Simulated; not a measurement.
# RuBiCa3, r2SCAN: a self-consistent calculation at fixed positions

Program: an electronic-structure code (development build), plane waves with its own PAW datasets. The cell is a known structure type with other elements put in, at an estimated volume. It was generated, and needn't be a real material.

## Input

Lengths are in Å, energies in eV and positions fractional. Keys for the starting density, mixing and convergence are left out.

```yaml
crystal:
  lattice:
    - [4.949121, 0.0, 0.0]
    - [0.0, 4.949121, 0.0]
    - [0.0, 0.0, 4.949121]
  atoms:
    - { symbol: Ru, position: [0.5, 0.5, 0.5] }
    - { symbol: Bi, position: [0.0, 0.0, 0.0] }
    - { symbol: Ca, position: [0.0, 0.5, 0.5] }
    - { symbol: Ca, position: [0.5, 0.0, 0.5] }
    - { symbol: Ca, position: [0.5, 0.5, 0.0] }
kpoints:
  mp_grid: { grid: [4, 4, 4], shift: [0.5, 0.5, 0.5] }
magnetization:
  spin_polarized: false
scf:
  occupations: { method: fermi_dirac }
  lower_state_search: "off"
hamiltonian:
  pseudopotentials: { kind: paw }
  xc: r2scan
basis:
  ecutwfc: 500
```

## Result

- Free energy: -23766.3646 eV per cell, -4753.2729 eV per atom (its zero depends on the PAW datasets)
- Energy extrapolated to zero smearing: -23766.3050 eV per cell
- Valence electrons: 61
- k-points at the start of the run: 4
- Spin: not polarised

Electrons near each atom are the smooth valence density's integral over a sphere (radii in Å: Ru 1.40, Bi 1.40, Ca 1.40). The spheres may overlap, only waves up to 11 Å⁻¹ are summed, and the values aren't ionic charges.

| Atom | Electrons |
|---|---|
| Ru 1 | 15.75 |
| Bi 2 | 12.97 |
| Ca 3 | 8.83 |
| Ca 4 | 8.83 |
| Ca 5 | 8.83 |

Long-wave Fourier components of the smooth valence density, as its integral over the cell times exp(-iG·r), in electrons:

| h k l | d, Å | Re | Im |
|---|---|---|---|
| 0 0 1 | 4.949 | -9.44 | 0.00 |
| 0 1 0 | 4.949 | -9.44 | 0.00 |
| 1 0 0 | 4.949 | -9.44 | 0.00 |
| 0 1 1 | 3.500 | 14.2 | 0.00 |
| 0 1 -1 | 3.500 | 14.2 | 0.00 |
| 1 0 1 | 3.500 | 14.2 | 0.00 |
| 1 0 -1 | 3.500 | 14.2 | 0.00 |
| 1 1 0 | 3.500 | 14.2 | 0.00 |
| 1 -1 0 | 3.500 | 14.2 | 0.00 |
| 1 1 1 | 2.857 | 14.3 | 0.00 |
| 1 1 -1 | 2.857 | 14.3 | 0.00 |
| 1 -1 1 | 2.857 | 14.3 | 0.00 |
| 1 -1 -1 | 2.857 | 14.3 | 0.00 |
| 0 0 2 | 2.475 | 28.2 | 0.00 |

This state isn't known to be the ground state.
